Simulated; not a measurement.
# PrSi2Ru2, r2SCAN: a self-consistent calculation at fixed positions

Program: an electronic-structure code (development build), plane waves with its own PAW datasets. The cell is a known structure type with other elements put in, at an estimated volume. It was generated, and needn't be a real material.

## Input

Lengths are in Å, energies in eV and positions fractional. Keys for the starting density, mixing and convergence are left out.

```yaml
crystal:
  lattice:
    - [0.0, 4.178213, 0.0]
    - [4.178213, 0.0, 0.0]
    - [2.089107, 2.089107, -4.962869]
  atoms:
    - { symbol: Pr, position: [0.0, 0.0, 0.0] }
    - { symbol: Si, position: [0.3697, 0.3697, 0.2606] }
    - { symbol: Si, position: [0.6303, 0.6303, 0.7394] }
    - { symbol: Ru, position: [0.75, 0.25, 0.5] }
    - { symbol: Ru, position: [0.25, 0.75, 0.5] }
kpoints:
  mp_grid: { grid: [5, 5, 4], shift: [0.5, 0.5, 0.5] }
magnetization:
  spin_polarized: false
scf:
  occupations: { method: fermi_dirac, width: 0.0766 }
  lower_state_search: standard
hamiltonian:
  pseudopotentials: { kind: paw }
  xc: r2scan
basis:
  ecutwfc: 500
```

## Result

- Free energy: -20011.6626 eV per cell, -4002.3325 eV per atom (its zero depends on the PAW datasets)
- Energy extrapolated to zero smearing: -20011.5615 eV per cell
- Valence electrons: 53
- k-points at the start of the run: 30
- Spin: not polarised

Electrons near each atom are the smooth valence density's integral over a sphere (radii in Å: Pr 1.40, Si 1.40, Ru 1.40). The spheres may overlap, only waves up to 11 Å⁻¹ are summed, and the values aren't ionic charges.

| Atom | Electrons |
|---|---|
| Pr 1 | 10.36 |
| Si 2 | 3.88 |
| Si 3 | 3.88 |
| Ru 4 | 15.42 |
| Ru 5 | 15.42 |

Long-wave Fourier components of the smooth valence density, as its integral over the cell times exp(-iG·r), in electrons:

| h k l | d, Å | Re | Im |
|---|---|---|---|
| 0 0 1 | 4.963 | -17.6 | 0.00 |
| 0 1 0 | 3.851 | 4.95 | 0.00 |
| 0 1 1 | 3.851 | 4.95 | 0.00 |
| 1 0 0 | 3.851 | 4.95 | 0.00 |
| 1 0 1 | 3.851 | 4.95 | 0.00 |
| 1 1 1 | 2.954 | -11.6 | 0.00 |
| 1 -1 0 | 2.954 | -11.6 | 0.00 |
| 0 1 2 | 2.594 | 5.38 | 0.00 |
| 0 1 -1 | 2.594 | 5.38 | 0.00 |
| 1 0 2 | 2.594 | 5.38 | 0.00 |
| 1 0 -1 | 2.594 | 5.38 | 0.00 |
| 1 1 0 | 2.539 | 20.3 | 0.00 |
| 1 1 2 | 2.539 | 20.3 | 0.00 |
| 1 -1 1 | 2.539 | 20.3 | 0.00 |

This state isn't known to be the ground state.
